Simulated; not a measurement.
# La2Co2O6, r2SCAN +U: a self-consistent calculation at fixed positions

Program: an electronic-structure code (development build), plane waves with its own PAW datasets. The cell matches entry 4124852 of the Crystallography Open Database, at 0.997 times its volume per atom.

## Input

Lengths are in Å, energies in eV and positions fractional. Keys for the starting density, mixing and convergence are left out.

```yaml
crystal:
  lattice:
    - [3.81598329, 0.0, 3.81598329]
    - [0.0, 3.81598329, 0.0]
    - [3.81598329, 0.0, -3.81598329]
  atoms:
    - { symbol: La, position: [0.0, 0.0, 0.0] }
    - { symbol: La, position: [0.5, 0.0, 0.5] }
    - { symbol: Co, position: [0.0, 0.5, 0.5] }
    - { symbol: Co, position: [0.5, 0.5, 0.0] }
    - { symbol: O, position: [0.25, 0.5, 0.25] }
    - { symbol: O, position: [0.75, 0.5, 0.75] }
    - { symbol: O, position: [0.25, 0.5, 0.75] }
    - { symbol: O, position: [0.75, 0.5, 0.25] }
    - { symbol: O, position: [0.0, 0.0, 0.5] }
    - { symbol: O, position: [0.5, 0.0, 0.0] }
kpoints:
  mp_grid: { grid: [4, 5, 4], shift: [0.5, 0.5, 0.5] }
magnetization:
  spin_polarized: true
scf:
  occupations: { method: fermi_dirac, width: 0.036 }
hamiltonian:
  pseudopotentials: { kind: paw }
  xc: r2scan
  hubbard:
    projectors: all-electron-ortho-atomic
    sites: [{ species: Co, l: d, u: 5.41, j: 0.52 }]
basis:
  ecutwfc: 500
```

## Result

- Free energy: -26209.8659 eV per cell, -2620.9866 eV per atom (its zero depends on the PAW datasets)
- Energy extrapolated to zero smearing: -26209.8636 eV per cell
- Valence electrons: 92
- k-points at the start of the run: 40 (the crystal's symmetry wasn't imposed)
- Spin: collinear
- Total spin moment of the cell: about 4.0 μB

Electrons near each atom are the smooth valence density's integral over a sphere (radii in Å: La 1.40, Co 1.39, O 0.95). The spheres may overlap, only waves up to 11 Å⁻¹ are summed, and the values aren't ionic charges. The spin moments are the program's own, from other spheres that don't overlap.

| Atom | Electrons | Spin moment, μB |
|---|---|---|
| La 1 | 8.12 | 0.01 |
| La 2 | 8.12 | 0.01 |
| Co 3 | 17.79 | 2.12 |
| Co 4 | 17.79 | 2.12 |
| O 5 | 5.77 | -0.10 |
| O 6 | 5.77 | -0.10 |
| O 7 | 5.77 | -0.10 |
| O 8 | 5.77 | -0.10 |
| O 9 | 5.76 | -0.11 |
| O 10 | 5.76 | -0.11 |

Long-wave Fourier components of the smooth valence density, as its integral over the cell times exp(-iG·r), in electrons:

| h k l | d, Å | Re | Im |
|---|---|---|---|
| 0 1 0 | 3.816 | -26.4 | 0.00 |
| 1 0 1 | 3.816 | -26.4 | 0.00 |
| 1 0 -1 | 3.816 | -26.4 | 0.00 |
| 1 1 0 | 3.116 | 0.03 | 0.00 |
| 1 -1 0 | 3.116 | -0.03 | 0.00 |
| 0 0 2 | 2.698 | 21.5 | 0.00 |
| 1 1 1 | 2.698 | 21.5 | 0.00 |
| 1 1 -1 | 2.698 | 21.5 | 0.00 |
| 1 -1 1 | 2.698 | 21.5 | 0.00 |
| 1 -1 -1 | 2.698 | 21.5 | 0.00 |
| 2 0 0 | 2.698 | 21.6 | 0.00 |
| 0 1 2 | 2.203 | 4.13 | 0.00 |
| 0 1 -2 | 2.203 | 4.13 | 0.00 |
| 2 1 0 | 2.203 | 4.10 | 0.00 |

This state isn't known to be the ground state.
